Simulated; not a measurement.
# Ge2Zn2S8Li4, LDA: a self-consistent calculation at fixed positions

Program: an electronic-structure code (development build), plane waves with its own PAW datasets. The cell is a slab in vacuum. It was generated, and needn't be a real material.

## Input

Lengths are in Å, energies in eV and positions fractional. Keys for the starting density, mixing and convergence are left out.

```yaml
crystal:
  lattice:
    - [9.365973, 0.0, 0.0]
    - [-0.178482, -8.014235, 0.0]
    - [0.0, 0.0, 22.13673089]
  atoms:
    - { symbol: Ge, position: [0.09485, 0.019512, 0.59341075] }
    - { symbol: Ge, position: [0.689244, 0.51025, 0.56528724] }
    - { symbol: Zn, position: [0.948841, 0.778925, 0.46393206] }
    - { symbol: Zn, position: [0.382216, 0.273153, 0.49314034] }
    - { symbol: S, position: [0.782525, 0.970787, 0.43928955] }
    - { symbol: S, position: [0.357708, 0.512181, 0.42427292] }
    - { symbol: S, position: [0.107571, 0.766344, 0.52878083] }
    - { symbol: S, position: [0.522146, 0.221984, 0.54536792] }
    - { symbol: S, position: [0.406558, 0.982773, 0.40658925] }
    - { symbol: S, position: [0.781476, 0.536216, 0.46670773] }
    - { symbol: S, position: [0.141926, 0.227446, 0.52293508] }
    - { symbol: S, position: [0.519606, 0.715564, 0.56917679] }
    - { symbol: Li, position: [0.964271, 0.32883, 0.44187471] }
    - { symbol: Li, position: [0.365153, 0.759877, 0.4774908] }
    - { symbol: Li, position: [0.678854, 0.983821, 0.54784603] }
    - { symbol: Li, position: [0.107213, 0.475533, 0.58539941] }
kpoints:
  mp_grid: { grid: [2, 3, 1], shift: [0.5, 0.5, 0.0] }
magnetization:
  spin_polarized: false
scf:
  occupations: { method: fermi_dirac }
hamiltonian:
  pseudopotentials: { kind: paw }
  xc: lda
basis:
  ecutwfc: 420
efield:
  axis: 3
  dipole_correction: true
```

## Result

- Free energy: -22685.1734 eV per cell, -1417.8233 eV per atom (its zero depends on the PAW datasets)
- Energy extrapolated to zero smearing: -22684.8808 eV per cell
- Valence electrons: 112
- k-points at the start of the run: 3
- Spin: not polarised

Electrons near each atom are the smooth valence density's integral over a sphere (radii in Å: Ge 1.40, Zn 1.40, S 1.32, Li 1.40). The spheres may overlap, only waves up to 11 Å⁻¹ are summed, and the values aren't ionic charges.

| Atom | Electrons |
|---|---|
| Ge 1 | 12.60 |
| Ge 2 | 12.71 |
| Zn 3 | 11.51 |
| Zn 4 | 11.95 |
| S 5 | 5.05 |
| S 6 | 5.00 |
| S 7 | 5.39 |
| S 8 | 5.67 |
| S 9 | 4.84 |
| S 10 | 5.18 |
| S 11 | 5.31 |
| S 12 | 5.17 |
| Li 13 | 2.39 |
| Li 14 | 2.83 |
| Li 15 | 2.54 |
| Li 16 | 2.40 |

Long-wave Fourier components of the smooth valence density, as the integral over the cell of the density times exp(-iG·r), in electrons:

| h k l | d, Å | Re | Im |
|---|---|---|---|
| 0 0 1 | 22.137 | -103 | 7.41 |
| 0 0 2 | 11.068 | 78.8 | -12.4 |
| 1 0 0 | 9.364 | 0.53 | -2.66 |
| 1 0 1 | 8.624 | -0.40 | 4.84 |
| 1 0 -1 | 8.624 | -0.26 | -1.01 |
| 0 1 0 | 8.014 | 0.49 | 2.72 |
| 0 1 1 | 7.536 | 3.27 | -2.14 |
| 0 1 -1 | 7.536 | -1.51 | -2.25 |
| 0 0 3 | 7.379 | -47.2 | 13.4 |
| 1 0 2 | 7.149 | -0.05 | -3.69 |
| 1 0 -2 | 7.149 | -0.43 | 3.18 |
| 0 1 2 | 6.491 | -8.64 | 1.13 |
| 0 1 -2 | 6.491 | 0.32 | 0.35 |
| 1 -1 0 | 6.157 | 26.2 | -26.0 |

This state isn't known to be the ground state.
